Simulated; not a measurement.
# Pt2N2Li2CdS2Cr, r2SCAN: a self-consistent calculation at fixed positions

Program: an electronic-structure code (development build), plane waves with its own PAW datasets. The cell is a stack of two films. It was generated, and needn't be a real material.

## Input

Lengths are in Å, energies in eV and positions fractional. Keys for the starting density, mixing and convergence are left out.

```yaml
crystal:
  lattice:
    - [3.806293, -0.070697, -0.037347]
    - [1.841919, 3.248693, -0.013599]
    - [-0.149687, 0.023486, 15.361051]
  atoms:
    - { symbol: Pt, position: [0.362633, 0.047695, 0.205829] }
    - { symbol: Pt, position: [0.365316, 0.03309, 0.476461] }
    - { symbol: "N", position: [0.371742, 0.029234, 0.068046] }
    - { symbol: "N", position: [0.346151, 0.056269, 0.341472] }
    - { symbol: Li, position: [0.68116, 0.371295, 0.070763] }
    - { symbol: Li, position: [0.677097, 0.365918, 0.343249] }
    - { symbol: Cd, position: [0.585176, 0.364412, 0.882622] }
    - { symbol: S, position: [0.906514, 0.733503, 0.643038] }
    - { symbol: S, position: [0.923679, 0.71356, 0.790247] }
    - { symbol: Cr, position: [0.61599, 0.368388, 0.704872] }
kpoints:
  mp_grid: { grid: [5, 6, 2], shift: [0.5, 0.5, 0.0] }
magnetization:
  spin_polarized: true
scf:
  occupations: { method: fermi_dirac }
hamiltonian:
  pseudopotentials: { kind: paw }
  xc: r2scan
basis:
  ecutwfc: 500
```

## Result

- Free energy: -39711.3437 eV per cell, -3971.1344 eV per atom (its zero depends on the PAW datasets)
- Energy extrapolated to zero smearing: -39711.2727 eV per cell
- Valence electrons: 98
- k-points at the start of the run: 30
- Spin: collinear
- Total spin moment of the cell: about 4.0 μB

Electrons near each atom are the smooth valence density's integral over a sphere (radii in Å: Pt 1.40, N 1.02, Li 1.40, Cd 1.40, S 1.32, Cr 1.40). The spheres may overlap, only waves up to 11 Å⁻¹ are summed, and the values aren't ionic charges. The spin moments are the program's own, from other spheres that don't overlap.

| Atom | Electrons | Spin moment, μB |
|---|---|---|
| Pt 1 | 16.78 | -0.07 |
| Pt 2 | 16.64 | 0.42 |
| N 3 | 4.48 | -0.91 |
| N 4 | 4.63 | 0.73 |
| Li 5 | 2.78 | -0.02 |
| Li 6 | 2.81 | 0.01 |
| Cd 7 | 18.72 | 0.05 |
| S 8 | 5.50 | -0.11 |
| S 9 | 5.56 | -0.01 |
| Cr 10 | 13.40 | 3.15 |

Long-wave Fourier components of the smooth valence density, as its integral over the cell times exp(-iG·r), in electrons:

| h k l | d, Å | Re | Im |
|---|---|---|---|
| 0 0 1 | 15.359 | -1.26 | 7.07 |
| 0 0 2 | 7.679 | -11.3 | 6.15 |
| 0 0 3 | 5.120 | -16.5 | 0.48 |
| 0 0 4 | 3.840 | -0.21 | 20.0 |
| 1 0 0 | 3.346 | -36.3 | -2.69 |
| 0 1 0 | 3.282 | 9.65 | -22.6 |
| 1 0 -1 | 3.281 | 21.3 | 7.42 |
| 1 0 1 | 3.256 | -28.6 | 10.1 |
| 1 1 0 | 3.239 | -1.66 | -8.29 |
| 0 1 1 | 3.212 | -9.70 | -34.0 |
| 0 1 -1 | 3.208 | -14.5 | 22.3 |
| 1 1 -1 | 3.179 | 31.3 | -20.8 |
| 1 1 1 | 3.160 | -3.95 | 32.8 |
| 1 0 -2 | 3.088 | 4.55 | 0.37 |

This state isn't known to be the ground state.
